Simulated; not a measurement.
# Ho2S4Li2, PBE +U: a self-consistent calculation at fixed positions

Program: an electronic-structure code (development build), plane waves with its own PAW datasets. The cell is a known structure type with other elements put in, at an estimated volume. It was generated, and needn't be a real material.

## Input

Lengths are in Å, energies in eV and positions fractional. Keys for the starting density, mixing and convergence are left out.

```yaml
crystal:
  lattice:
    - [0.0, 6.42845275, 0.0]
    - [3.71146859, 0.0, 0.0]
    - [0.0, -2.14281396, 6.27148865]
  atoms:
    - { symbol: Ho, position: [0.0, 0.0, 0.0], spin: 4.0 }
    - { symbol: Ho, position: [0.5, 0.5, 0.0], spin: 4.0 }
    - { symbol: S, position: [0.25716, 0.0, 0.77148] }
    - { symbol: S, position: [0.75716, 0.5, 0.77148] }
    - { symbol: S, position: [0.24284, 0.5, 0.22852] }
    - { symbol: S, position: [0.74284, 0.0, 0.22852] }
    - { symbol: Li, position: [0.0, 0.5, 0.5] }
    - { symbol: Li, position: [0.5, 0.0, 0.5] }
kpoints:
  mp_grid: { grid: [3, 5, 3], shift: [0.5, 0.0, 0.5] }
magnetization:
  spin_polarized: true
scf:
  occupations: { method: fermi_dirac }
hamiltonian:
  pseudopotentials: { kind: paw }
  xc: pbe
  hubbard:
    projectors: all-electron-ortho-atomic
    sites: [{ species: Ho, l: f, u: 4.04, j: 0.52 }]
total_charge: 1
basis:
  ecutwfc: 420
```

## Result

- Free energy: -26678.1369 eV per cell, -3334.7671 eV per atom (its zero depends on the PAW datasets)
- Energy extrapolated to zero smearing: -26678.0750 eV per cell
- Valence electrons: 71
- k-points at the start of the run: 23 (the crystal's symmetry wasn't imposed)
- Spin: collinear
- Total spin moment of the cell: about 7.6 μB

Electrons near each atom are the smooth valence density's integral over a sphere (radii in Å: Ho 1.40, S 1.32, Li 1.40). The spheres may overlap, only waves up to 11 Å⁻¹ are summed, and the values aren't ionic charges. The spin moments are the program's own, from other spheres that don't overlap.

| Atom | Electrons | Spin moment, μB |
|---|---|---|
| Ho 1 | 19.00 | 3.95 |
| Ho 2 | 19.00 | 3.95 |
| S 3 | 5.42 | -0.08 |
| S 4 | 5.42 | -0.08 |
| S 5 | 5.42 | -0.08 |
| S 6 | 5.42 | -0.08 |
| Li 7 | 2.48 | 0.00 |
| Li 8 | 2.48 | 0.00 |

Long-wave Fourier components of the smooth valence density, as its integral over the cell times exp(-iG·r), in electrons:

| h k l | d, Å | Re | Im |
|---|---|---|---|
| 0 0 1 | 6.271 | 34.6 | 0.00 |
| 1 1 0 | 3.168 | 23.5 | 0.00 |
| 1 -1 0 | 3.168 | 23.5 | 0.00 |
| 2 0 -1 | 3.168 | 23.5 | 0.00 |
| 0 0 2 | 3.136 | 20.4 | 0.00 |
| 2 0 0 | 3.042 | 19.9 | 0.00 |
| 1 1 -1 | 3.042 | 19.8 | 0.00 |
| 1 -1 -1 | 3.042 | 19.9 | 0.00 |
| 1 1 1 | 2.654 | 36.1 | 0.00 |
| 1 -1 1 | 2.654 | 36.1 | 0.00 |
| 2 0 -2 | 2.654 | 36.1 | 0.00 |
| 2 0 1 | 2.444 | 17.9 | 0.00 |
| 1 1 -2 | 2.444 | 17.9 | 0.00 |
| 1 -1 -2 | 2.444 | 17.9 | 0.00 |

This state isn't known to be the ground state. An open f shell has many self-consistent states, and a run often ends in a higher one.
